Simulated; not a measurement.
# Ga16N15, r2SCAN: a self-consistent calculation at fixed positions

Program: an electronic-structure code (development build), plane waves with its own PAW datasets. The cell is a crystal's, with a point defect. It was generated, and needn't be a real material.

## Input

Lengths are in Å, energies in eV and positions fractional. Keys for the starting density, mixing and convergence are left out.

```yaml
crystal:
  lattice:
    - [-4.54899909, 4.54899909, 4.54899909]
    - [4.54899909, -4.54899909, 4.54899909]
    - [4.54899909, 4.54899909, -4.54899909]
  atoms:
    - { symbol: Ga, position: [0.0, 0.0, 0.0], spin: 0.25 }
    - { symbol: Ga, position: [0.0, 0.25, 0.75], spin: 0.25 }
    - { symbol: Ga, position: [0.0, 0.5, 0.5] }
    - { symbol: Ga, position: [0.0, 0.75, 0.25] }
    - { symbol: Ga, position: [0.25, 0.0, 0.75], spin: 0.25 }
    - { symbol: Ga, position: [0.25, 0.25, 0.5] }
    - { symbol: Ga, position: [0.25, 0.5, 0.25] }
    - { symbol: Ga, position: [0.25, 0.75, 0.0] }
    - { symbol: Ga, position: [0.5, 0.0, 0.5] }
    - { symbol: Ga, position: [0.5, 0.25, 0.25] }
    - { symbol: Ga, position: [0.5, 0.5, 0.0] }
    - { symbol: Ga, position: [0.5, 0.75, 0.75] }
    - { symbol: Ga, position: [0.75, 0.0, 0.25] }
    - { symbol: Ga, position: [0.75, 0.25, 0.0] }
    - { symbol: Ga, position: [0.75, 0.5, 0.75] }
    - { symbol: Ga, position: [0.75, 0.75, 0.5], spin: 0.25 }
    - { symbol: "N", position: [0.25, 0.25, 0.25] }
    - { symbol: "N", position: [0.25, 0.5, 0.0] }
    - { symbol: "N", position: [0.25, 0.75, 0.75] }
    - { symbol: "N", position: [0.25, 0.0, 0.5] }
    - { symbol: "N", position: [0.5, 0.25, 0.0] }
    - { symbol: "N", position: [0.5, 0.5, 0.75] }
    - { symbol: "N", position: [0.5, 0.75, 0.5] }
    - { symbol: "N", position: [0.5, 0.0, 0.25] }
    - { symbol: "N", position: [0.75, 0.25, 0.75] }
    - { symbol: "N", position: [0.75, 0.5, 0.5] }
    - { symbol: "N", position: [0.75, 0.75, 0.25] }
    - { symbol: "N", position: [0.75, 0.0, 0.0] }
    - { symbol: "N", position: [0.0, 0.25, 0.5] }
    - { symbol: "N", position: [0.0, 0.5, 0.25] }
    - { symbol: "N", position: [0.0, 0.75, 0.0] }
kpoints:
  mp_grid: { grid: [3, 3, 3], shift: [0.0, 0.0, 0.0] }
magnetization:
  spin_polarized: true
scf:
  occupations: { method: fermi_dirac }
hamiltonian:
  pseudopotentials: { kind: paw }
  xc: r2scan
basis:
  ecutwfc: 500
total_charge: 2
```

## Result

- Free energy: -66452.6969 eV per cell, -2143.6354 eV per atom (its zero depends on the PAW datasets)
- Energy extrapolated to zero smearing: -66452.5966 eV per cell
- Valence electrons: 281
- k-points at the start of the run: 4
- Spin: collinear, with every site's spin moment under 0.01 μB

Electrons near each atom are the smooth valence density's integral over a sphere (radii in Å: Ga 1.40, N 1.02). The spheres may overlap, only waves up to 11 Å⁻¹ are summed, and the values aren't ionic charges.

| Atom | Electrons |
|---|---|
| Ga 1 | 12.42 |
| Ga 2 | 12.42 |
| Ga 3 | 12.74 |
| Ga 4 | 12.74 |
| Ga 5 | 12.42 |
| Ga 6 | 12.74 |
| Ga 7 | 12.74 |
| Ga 8 | 12.74 |
| Ga 9 | 12.74 |
| Ga 10 | 12.74 |
| Ga 11 | 12.74 |
| Ga 12 | 12.74 |
| Ga 13 | 12.74 |
| Ga 14 | 12.74 |
| Ga 15 | 12.74 |
| Ga 16 | 12.42 |
| N 17 | 4.95 |
| N 18 | 4.95 |
| N 19 | 4.95 |
| N 20 | 4.95 |
| N 21 | 4.95 |
| N 22 | 4.95 |
| N 23 | 4.95 |
| N 24 | 4.95 |
| N 25 | 4.95 |
| N 26 | 4.95 |
| N 27 | 4.95 |
| N 28 | 4.95 |
| N 29 | 4.95 |
| N 30 | 4.95 |
| N 31 | 4.95 |

Long-wave Fourier components of the smooth valence density, as its integral over the cell times exp(-iG·r), in electrons:

| h k l | d, Å | Re | Im |
|---|---|---|---|
| 0 0 1 | 6.433 | 0.00 | -4.73 |
| 0 1 0 | 6.433 | -4.73 | 0.00 |
| 0 1 -1 | 6.433 | 0.00 | 4.73 |
| 1 0 0 | 6.433 | -4.73 | 0.00 |
| 1 0 -1 | 6.433 | 0.00 | 4.73 |
| 1 -1 0 | 6.433 | -4.73 | 0.00 |
| 1 1 -1 | 4.549 | 0.00 | 4.34 |
| 1 -1 1 | 4.549 | 0.00 | -4.34 |
| 1 -1 -1 | 4.549 | 0.00 | 4.34 |
| 2 -1 -1 | 3.714 | -0.04 | 4.04 |
| 0 1 1 | 3.714 | -0.04 | -4.04 |
| 0 1 -2 | 3.714 | 4.04 | -0.04 |
| 0 2 -1 | 3.714 | -0.04 | 4.04 |
| 1 0 1 | 3.714 | -0.04 | -4.04 |

This state isn't known to be the ground state.
